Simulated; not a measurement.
# Co3Cr3As3, a composed functional: a self-consistent calculation at fixed positions

Program: an electronic-structure code (development build), plane waves with its own PAW datasets. The cell is a known structure type with other elements put in, then strained and with its atoms displaced. It was generated, and needn't be a real material.

## Input

Lengths are in Å, energies in eV and positions fractional. Keys for the starting density, mixing and convergence are left out.

```yaml
crystal:
  lattice:
    - [6.196885, 0.030183, 0.095596]
    - [-3.072304, 5.332113, -0.019654]
    - [0.057245, 0.019461, 3.700056]
  atoms:
    - { symbol: Co, position: [0.251047, 7.0e-05, 0.003745] }
    - { symbol: Co, position: [0.753616, 0.76387, 0.992414] }
    - { symbol: Co, position: [0.015167, 0.260396, 0.018947] }
    - { symbol: Cr, position: [0.565047, 0.9895, 0.489203] }
    - { symbol: Cr, position: [0.415615, 0.406573, 0.501514] }
    - { symbol: Cr, position: [0.007334, 0.587814, 0.50443] }
    - { symbol: As, position: [0.984589, 0.993697, 0.500498] }
    - { symbol: As, position: [0.327485, 0.662685, 0.009803] }
    - { symbol: As, position: [0.659199, 0.332582, 0.999478] }
kpoints:
  mp_grid: { grid: [4, 4, 5], shift: [0.0, 0.0, 0.0] }
magnetization:
  spin_polarized: false
scf:
  occupations: { method: fermi_dirac }
  lower_state_search: "off"
hamiltonian:
  pseudopotentials: { kind: paw }
  xc:
    exchange: { pbe: { weight: 1.0, kappa: 1.176, mu: 0.2248 } }
    correlation: pbe
basis:
  ecutwfc: 420
```

## Result

- Free energy: -40129.1421 eV per cell, -4458.7936 eV per atom (its zero depends on the PAW datasets)
- Energy extrapolated to zero smearing: -40128.8837 eV per cell
- Valence electrons: 138
- k-points at the start of the run: 42
- Spin: not polarised

Electrons near each atom are the smooth valence density's integral over a sphere (radii in Å: Co 1.39, Cr 1.40, As 1.40). The spheres may overlap, only waves up to 11 Å⁻¹ are summed, and the values aren't ionic charges.

| Atom | Electrons |
|---|---|
| Co 1 | 17.00 |
| Co 2 | 17.01 |
| Co 3 | 17.01 |
| Cr 4 | 13.31 |
| Cr 5 | 13.28 |
| Cr 6 | 13.28 |
| As 7 | 14.58 |
| As 8 | 14.58 |
| As 9 | 14.45 |

Long-wave Fourier components of the smooth valence density, as its integral over the cell times exp(-iG·r), in electrons:

| h k l | d, Å | Re | Im |
|---|---|---|---|
| 1 0 0 | 5.382 | 5.86 | -2.65 |
| 0 1 0 | 5.347 | 7.11 | 0.73 |
| 1 -1 0 | 5.338 | 6.69 | 0.36 |
| 0 0 1 | 3.699 | 21.0 | -2.27 |
| 1 1 0 | 3.102 | 2.86 | -4.33 |
| 2 -1 0 | 3.097 | 7.70 | 12.8 |
| 1 0 1 | 3.095 | -1.52 | -1.54 |
| 1 -2 0 | 3.077 | 8.48 | -6.54 |
| 1 -1 1 | 3.071 | 2.40 | 2.04 |
| 0 1 1 | 3.057 | -2.57 | -1.62 |
| 0 1 -1 | 3.027 | 0.68 | -0.11 |
| 1 -1 -1 | 3.010 | -1.92 | -0.66 |
| 1 0 -1 | 3.004 | 1.19 | -0.71 |
| 2 0 0 | 2.691 | 6.68 | -0.09 |

This state isn't known to be the ground state.
